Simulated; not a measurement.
# C4B4Gd2, PBE: a self-consistent calculation at fixed positions

Program: an electronic-structure code (development build), plane waves with its own PAW datasets. The cell is a known structure type with other elements put in, at an estimated volume. It was generated, and needn't be a real material.

## Input

Lengths are in Å, energies in eV and positions fractional. Keys for the starting density, mixing and convergence are left out.

```yaml
crystal:
  lattice:
    - [5.46441344, 0.0, 0.0]
    - [0.0, 5.46441344, 0.0]
    - [0.0, 0.0, 3.66212608]
  atoms:
    - { symbol: C, position: [0.1626, 0.6626, 0.5], spin: 0.0 }
    - { symbol: C, position: [0.3374, 0.1626, 0.5], spin: 0.0 }
    - { symbol: C, position: [0.8374, 0.3374, 0.5], spin: 0.0 }
    - { symbol: C, position: [0.6626, 0.8374, 0.5], spin: 0.0 }
    - { symbol: B, position: [0.3622, 0.8622, 0.5], spin: 0.0 }
    - { symbol: B, position: [0.1378, 0.3622, 0.5], spin: 0.0 }
    - { symbol: B, position: [0.6378, 0.1378, 0.5], spin: 0.0 }
    - { symbol: B, position: [0.8622, 0.6378, 0.5], spin: 0.0 }
    - { symbol: Gd, position: [0.0, 0.0, 0.0], spin: 7.0 }
    - { symbol: Gd, position: [0.5, 0.5, 0.0], spin: 7.0 }
kpoints:
  mp_grid: { grid: [4, 4, 5], shift: [0.0, 0.0, 0.0] }
magnetization:
  spin_polarized: true
scf:
  occupations: { method: methfessel_paxton, width: 0.0236 }
hamiltonian:
  pseudopotentials: { kind: paw }
  xc: pbe
basis:
  ecutwfc: 420
```

## Result

- Free energy: -20296.2161 eV per cell, -2029.6216 eV per atom (its zero depends on the PAW datasets)
- Energy extrapolated to zero smearing: -20296.2161 eV per cell
- Valence electrons: 64
- k-points at the start of the run: 18
- Spin: collinear
- Total spin moment of the cell: about 14.0 μB

Electrons near each atom are the smooth valence density's integral over a sphere (radii in Å: C 1.06, B 1.15, Gd 1.40). The spheres may overlap, only waves up to 11 Å⁻¹ are summed, and the values aren't ionic charges. The spin moments are the program's own, from other spheres that don't overlap.

| Atom | Electrons | Spin moment, μB |
|---|---|---|
| C 1 | 4.20 | 0.00 |
| C 2 | 4.20 | 0.00 |
| C 3 | 4.20 | 0.00 |
| C 4 | 4.20 | 0.00 |
| B 5 | 3.63 | 0.00 |
| B 6 | 3.63 | 0.00 |
| B 7 | 3.63 | 0.00 |
| B 8 | 3.63 | 0.00 |
| Gd 9 | 15.78 | 6.87 |
| Gd 10 | 15.78 | 6.87 |

Long-wave Fourier components of the smooth valence density, as its integral over the cell times exp(-iG·r), in electrons:

| h k l | d, Å | Re | Im |
|---|---|---|---|
| 1 1 0 | 3.864 | 18.7 | 0.00 |
| 1 -1 0 | 3.864 | 18.7 | 0.00 |
| 0 0 1 | 3.662 | 5.83 | 0.00 |
| 0 2 0 | 2.732 | 14.2 | 0.00 |
| 2 0 0 | 2.732 | 14.2 | 0.00 |
| 1 1 1 | 2.658 | 22.7 | 0.00 |
| 1 1 -1 | 2.658 | 22.7 | 0.00 |
| 1 -1 1 | 2.658 | 22.7 | 0.00 |
| 1 -1 -1 | 2.658 | 22.7 | 0.00 |
| 1 2 0 | 2.444 | -2.86 | 0.00 |
| 1 -2 0 | 2.444 | 2.86 | 0.00 |
| 2 1 0 | 2.444 | 2.86 | 0.00 |
| 2 -1 0 | 2.444 | -2.86 | 0.00 |
| 0 2 1 | 2.190 | 18.2 | 0.00 |

This state isn't known to be the ground state.
